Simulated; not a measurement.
# H4F6Zr2, PBEsol: a self-consistent calculation at fixed positions

Program: an electronic-structure code (development build), plane waves with its own PAW datasets. The cell is a known structure type with other elements put in, at an estimated volume, with no exact symmetry. It was generated, and needn't be a real material.

## Input

Lengths are in Å, energies in eV and positions fractional. Keys for the starting density, mixing and convergence are left out.

```yaml
crystal:
  lattice:
    - [2.62672749, 4.47140844, 0.00422059]
    - [2.74925564, -4.54479427, -0.00660521]
    - [2.0614266, -0.03410712, -4.97017154]
  atoms:
    - { symbol: H, position: [0.735676, 0.256818, 0.753336] }
    - { symbol: H, position: [0.267694, 0.73048, 0.256622] }
    - { symbol: F, position: [0.513904, 0.00067, 0.504465] }
    - { symbol: F, position: [0.9866, 0.498798, 0.002853] }
    - { symbol: Zr, position: [0.056073, 0.882968, 0.7651] }
    - { symbol: Zr, position: [0.909573, 0.060242, 0.261375] }
    - { symbol: F, position: [0.867817, 0.700031, 0.525619] }
    - { symbol: F, position: [0.34764, 0.123207, 0.962626] }
    - { symbol: F, position: [0.157985, 0.307683, 0.494336] }
    - { symbol: F, position: [0.675503, 0.838434, 0.025278] }
    - { symbol: H, position: [0.440666, 0.567894, 0.749481] }
    - { symbol: H, position: [0.570238, 0.419429, 0.274534] }
kpoints:
  mp_grid: { grid: [4, 4, 4], shift: [0.0, 0.0, 0.5] }
magnetization:
  spin_polarized: false
scf:
  occupations: { method: cold, width: 0.0529 }
  lower_state_search: "off"
hamiltonian:
  pseudopotentials: { kind: paw }
  xc: pbesol
basis:
  ecutwfc: 420
```

## Result

- Free energy: -13119.0175 eV per cell, -1093.2515 eV per atom (its zero depends on the PAW datasets)
- Energy extrapolated to zero smearing: -13119.0178 eV per cell
- Valence electrons: 70
- k-points at the start of the run: 32
- Spin: not polarised

Electrons near each atom are the smooth valence density's integral over a sphere (radii in Å: H 0.66, F 0.96, Zr 1.40). The spheres may overlap, only waves up to 11 Å⁻¹ are summed, and the values aren't ionic charges.

| Atom | Electrons |
|---|---|
| H 1 | 0.47 |
| H 2 | 0.49 |
| F 3 | 6.70 |
| F 4 | 6.71 |
| Zr 5 | 10.48 |
| Zr 6 | 10.18 |
| F 7 | 6.80 |
| F 8 | 6.67 |
| F 9 | 6.68 |
| F 10 | 6.73 |
| H 11 | 0.52 |
| H 12 | 0.50 |

Long-wave Fourier components of the smooth valence density, as its integral over the cell times exp(-iG·r), in electrons:

| h k l | d, Å | Re | Im |
|---|---|---|---|
| 0 0 1 | 4.969 | -0.08 | 1.34 |
| 1 -1 0 | 4.507 | 6.67 | -1.74 |
| 0 1 0 | 4.393 | 15.4 | 3.33 |
| 1 0 0 | 4.304 | 13.7 | 2.43 |
| 0 1 1 | 4.045 | -6.95 | 0.80 |
| 1 0 1 | 3.969 | 5.75 | 1.17 |
| 1 -1 -1 | 3.342 | -15.4 | -1.55 |
| 1 -1 1 | 3.334 | 10.7 | -2.83 |
| 0 1 -1 | 2.845 | 3.91 | 1.90 |
| 1 0 -1 | 2.823 | -6.01 | 0.17 |
| 1 1 1 | 2.666 | -1.31 | -3.49 |
| 1 -2 0 | 2.598 | -0.61 | -1.84 |
| 0 1 2 | 2.570 | 0.04 | 1.50 |
| 1 0 2 | 2.548 | -1.38 | -0.25 |

This state isn't known to be the ground state.
